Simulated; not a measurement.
# AgLa, PBE: a self-consistent calculation at fixed positions

Program: an electronic-structure code (development build), plane waves with its own PAW datasets. The cell is a known structure type with other elements put in, then strained and with its atoms displaced. It was generated, and needn't be a real material.

## Input

Lengths are in Å, energies in eV and positions fractional. Keys for the starting density, mixing and convergence are left out.

```yaml
crystal:
  lattice:
    - [3.631991, -0.006542, -0.005466]
    - [-0.006542, 3.632553, -0.002776]
    - [-0.005466, -0.002776, 3.649604]
  atoms:
    - { symbol: Ag, position: [0.108794, 0.053611, 0.040602] }
    - { symbol: La, position: [0.451296, 0.533864, 0.48737] }
kpoints:
  mp_grid: { grid: [5, 5, 5], shift: [0.0, 0.0, 0.0] }
magnetization:
  spin_polarized: false
scf:
  occupations: { method: gaussian, width: 0.0356 }
  lower_state_search: "off"
hamiltonian:
  pseudopotentials: { kind: paw }
  xc: pbe
basis:
  ecutwfc: 420
```

## Result

- Free energy: -13840.1767 eV per cell, -6920.0884 eV per atom (its zero depends on the PAW datasets)
- Energy extrapolated to zero smearing: -13840.1751 eV per cell
- Valence electrons: 30
- k-points at the start of the run: 63
- Spin: not polarised

Electrons near each atom are the smooth valence density's integral over a sphere (radii in Å: Ag 1.40, La 1.40). The spheres may overlap, only waves up to 11 Å⁻¹ are summed, and the values aren't ionic charges.

| Atom | Electrons |
|---|---|
| Ag 1 | 18.30 |
| La 2 | 8.39 |

Long-wave Fourier components of the smooth valence density, as its integral over the cell times exp(-iG·r), in electrons:

| h k l | d, Å | Re | Im |
|---|---|---|---|
| 0 0 1 | 3.650 | 8.50 | -4.04 |
| 0 1 0 | 3.632 | 8.27 | -3.60 |
| 1 0 0 | 3.632 | 5.96 | -10.6 |
| 1 0 -1 | 2.578 | 12.9 | -3.94 |
| 0 1 -1 | 2.577 | 13.9 | -1.75 |
| 1 -1 0 | 2.573 | 12.9 | -2.31 |
| 0 1 1 | 2.573 | 12.1 | -6.58 |
| 1 0 1 | 2.571 | 9.21 | -7.83 |
| 1 1 0 | 2.564 | 8.64 | -9.13 |
| 1 -1 -1 | 2.104 | 7.19 | -1.55 |
| 1 -1 1 | 2.102 | 5.79 | -5.99 |
| 1 1 -1 | 2.101 | 4.59 | -6.13 |
| 1 1 1 | 2.095 | 0.80 | -8.69 |
| 0 0 2 | 1.825 | 7.19 | -3.42 |

This state isn't known to be the ground state.
